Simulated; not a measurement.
# Co2V2P2, a composed functional: a self-consistent calculation at fixed positions

Program: an electronic-structure code (development build), plane waves with its own PAW datasets. The cell is a known structure type with other elements put in, then strained and with its atoms displaced. It was generated, and needn't be a real material.

## Input

Lengths are in Å, energies in eV and positions fractional. Keys for the starting density, mixing and convergence are left out.

```yaml
crystal:
  lattice:
    - [3.499723, -0.018881, -0.037912]
    - [-0.018881, 3.672892, 0.041438]
    - [-0.066035, 0.072176, 6.230252]
  atoms:
    - { symbol: Co, position: [0.038513, 0.483621, 0.341432] }
    - { symbol: Co, position: [0.524805, 0.012109, 0.656174] }
    - { symbol: V, position: [0.023778, 0.000451, 0.975799] }
    - { symbol: V, position: [0.524409, 0.488917, 0.994796] }
    - { symbol: P, position: [0.010564, 0.524849, 0.72357] }
    - { symbol: P, position: [0.463697, 0.969927, 0.293436] }
kpoints:
  mp_grid: { grid: [5, 5, 3], shift: [0.0, 0.0, 0.5] }
magnetization:
  spin_polarized: false
scf:
  occupations: { method: fermi_dirac }
  lower_state_search: "off"
hamiltonian:
  pseudopotentials: { kind: paw }
  xc: { exchange: b88, correlation: lda }
basis:
  ecutwfc: 420
```

## Result

- Free energy: -17760.4878 eV per cell, -2960.0813 eV per atom (its zero depends on the PAW datasets)
- Energy extrapolated to zero smearing: -17760.3504 eV per cell
- Valence electrons: 70
- k-points at the start of the run: 38
- Spin: not polarised

Electrons near each atom are the smooth valence density's integral over a sphere (radii in Å: Co 1.39, V 1.40, P 1.39). The spheres may overlap, only waves up to 11 Å⁻¹ are summed, and the values aren't ionic charges.

| Atom | Electrons |
|---|---|
| Co 1 | 16.69 |
| Co 2 | 16.77 |
| V 3 | 12.63 |
| V 4 | 12.55 |
| P 5 | 5.00 |
| P 6 | 4.83 |

Long-wave Fourier components of the smooth valence density, as its integral over the cell times exp(-iG·r), in electrons:

| h k l | d, Å | Re | Im |
|---|---|---|---|
| 0 0 1 | 6.228 | 3.99 | 2.11 |
| 0 1 0 | 3.672 | 0.04 | -2.27 |
| 1 0 0 | 3.499 | -0.16 | -1.84 |
| 0 1 1 | 3.195 | -0.69 | 19.3 |
| 0 1 -1 | 3.132 | -0.25 | -18.3 |
| 0 0 2 | 3.114 | 3.15 | 3.46 |
| 1 0 -1 | 3.079 | 4.81 | 17.1 |
| 1 0 1 | 3.023 | -3.98 | -15.5 |
| 1 -1 0 | 2.546 | -10.3 | 1.96 |
| 1 1 0 | 2.520 | -10.2 | 2.31 |
| 0 1 2 | 2.402 | 0.34 | -17.9 |
| 1 -1 -1 | 2.383 | 22.9 | -5.84 |
| 1 0 -2 | 2.351 | -4.92 | -19.8 |
| 0 1 -2 | 2.349 | -0.14 | 17.6 |

This state isn't known to be the ground state.
